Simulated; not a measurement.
# RhCs2F6Bi, a composed functional: a self-consistent calculation at fixed positions

Program: an electronic-structure code (development build), plane waves with its own PAW datasets. The cell is a known structure type with other elements put in, at an estimated volume. It was generated, and needn't be a real material.

## Input

Lengths are in Å, energies in eV and positions fractional. Keys for the starting density, mixing and convergence are left out.

```yaml
crystal:
  lattice:
    - [0.0, 4.76829882, 4.76829882]
    - [4.76829882, 0.0, 4.76829882]
    - [4.76829882, 4.76829882, 0.0]
  atoms:
    - { symbol: Rh, position: [0.5, 0.5, 0.5] }
    - { symbol: Cs, position: [0.25, 0.25, 0.25] }
    - { symbol: Cs, position: [0.75, 0.75, 0.75] }
    - { symbol: F, position: [0.77, 0.23, 0.23] }
    - { symbol: F, position: [0.23, 0.77, 0.23] }
    - { symbol: F, position: [0.23, 0.77, 0.77] }
    - { symbol: F, position: [0.77, 0.23, 0.77] }
    - { symbol: F, position: [0.23, 0.23, 0.77] }
    - { symbol: F, position: [0.77, 0.77, 0.23] }
    - { symbol: Bi, position: [0.0, 0.0, 0.0] }
kpoints:
  mp_grid: { grid: [3, 3, 3], shift: [0.0, 0.0, 0.0] }
magnetization:
  spin_polarized: false
scf:
  occupations: { method: fermi_dirac }
  lower_state_search: "off"
hamiltonian:
  pseudopotentials: { kind: paw }
  xc:
    exchange: { pbe: { weight: 1.0, kappa: 0.733, mu: 0.2793 } }
    correlation: { pbe: { weight: 1.0, beta: 0.0772 } }
basis:
  ecutwfc: 420
```

## Result

- Free energy: -35244.0315 eV per cell, -3524.4031 eV per atom (its zero depends on the PAW datasets)
- Energy extrapolated to zero smearing: -35243.9093 eV per cell
- Valence electrons: 92
- k-points at the start of the run: 4
- Spin: not polarised

Electrons near each atom are the smooth valence density's integral over a sphere (radii in Å: Rh 1.40, Cs 1.40, F 0.96, Bi 1.40). The spheres may overlap, only waves up to 11 Å⁻¹ are summed, and the values aren't ionic charges.

| Atom | Electrons |
|---|---|
| Rh 1 | 15.60 |
| Cs 2 | 6.68 |
| Cs 3 | 6.68 |
| F 4 | 6.68 |
| F 5 | 6.68 |
| F 6 | 6.68 |
| F 7 | 6.68 |
| F 8 | 6.68 |
| F 9 | 6.68 |
| Bi 10 | 12.78 |

Long-wave Fourier components of the smooth valence density, as its integral over the cell times exp(-iG·r), in electrons:

| h k l | d, Å | Re | Im |
|---|---|---|---|
| 0 0 1 | 5.506 | 2.16 | 0.00 |
| 0 1 0 | 5.506 | 2.16 | 0.00 |
| 1 0 0 | 5.506 | 2.16 | 0.00 |
| 1 1 1 | 5.506 | 2.16 | 0.00 |
| 0 1 1 | 4.768 | 27.1 | 0.00 |
| 1 0 1 | 4.768 | 27.1 | 0.00 |
| 1 1 0 | 4.768 | 27.1 | 0.00 |
| 0 1 -1 | 3.372 | 16.8 | 0.00 |
| 1 0 -1 | 3.372 | 16.8 | 0.00 |
| 1 1 2 | 3.372 | 16.8 | 0.00 |
| 1 2 1 | 3.372 | 16.8 | 0.00 |
| 1 -1 0 | 3.372 | 16.8 | 0.00 |
| 2 1 1 | 3.372 | 16.8 | 0.00 |
| 1 1 -1 | 2.875 | -4.12 | 0.00 |

This state isn't known to be the ground state.
